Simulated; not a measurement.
# AsCu, PBE: a self-consistent calculation at fixed positions

Program: an electronic-structure code (development build), plane waves with its own PAW datasets. The system is an isolated atom, molecule or cluster in a periodic box.

## Input

Lengths are in Å, energies in eV and positions fractional. Keys for the starting density, mixing and convergence are left out.

```yaml
crystal:
  lattice:
    - [8.951074, 0.0, 0.0]
    - [0.0, 9.344492, 0.0]
    - [0.0, 0.0, 7.47488]
  atoms:
    - { symbol: As, position: [0.124684, 0.536989, 0.42975] }
    - { symbol: Cu, position: [0.835259, 0.390363, 0.425545] }
kpoints:
  mp_grid: { grid: [1, 1, 1], shift: [0.0, 0.0, 0.0] }
magnetization:
  spin_polarized: false
scf:
  occupations: { method: fermi_dirac }
  lower_state_search: "off"
hamiltonian:
  pseudopotentials: { kind: paw }
  xc: pbe
basis:
  ecutwfc: 420
```

## Result

- Free energy: -11475.4932 eV per cell, -5737.7466 eV per atom (its zero depends on the PAW datasets)
- Energy extrapolated to zero smearing: -11475.3541 eV per cell
- Valence electrons: 34
- k-points at the start of the run: 1
- Spin: not polarised

Electrons near each atom are the smooth valence density's integral over a sphere (radii in Å: As 1.40, Cu 1.40). The spheres may overlap, only waves up to 11 Å⁻¹ are summed, and the values aren't ionic charges.

| Atom | Electrons |
|---|---|
| As 1 | 13.46 |
| Cu 2 | 17.90 |

Long-wave Fourier components of the smooth valence density, as its integral over the cell times exp(-iG·r), in electrons:

| h k l | d, Å | Re | Im |
|---|---|---|---|
| 0 1 0 | 9.345 | -28.1 | -8.32 |
| 1 0 0 | 8.951 | 19.5 | 5.64 |
| 0 0 1 | 7.475 | -28.6 | -14.0 |
| 1 1 0 | 6.464 | -4.63 | -6.09 |
| 1 -1 0 | 6.464 | -28.2 | 1.10 |
| 0 1 1 | 5.837 | 20.0 | 18.7 |
| 0 1 -1 | 5.837 | 27.4 | -4.45 |
| 1 0 1 | 5.737 | -13.7 | -13.0 |
| 1 0 -1 | 5.737 | -19.2 | 3.09 |
| 1 1 1 | 4.889 | 0.82 | 7.06 |
| 1 1 -1 | 4.889 | 6.83 | 3.59 |
| 1 -1 1 | 4.889 | 24.1 | 10.9 |
| 1 -1 -1 | 4.889 | 23.7 | -12.6 |
| 0 2 0 | 4.672 | 14.3 | 10.9 |

This state isn't known to be the ground state.
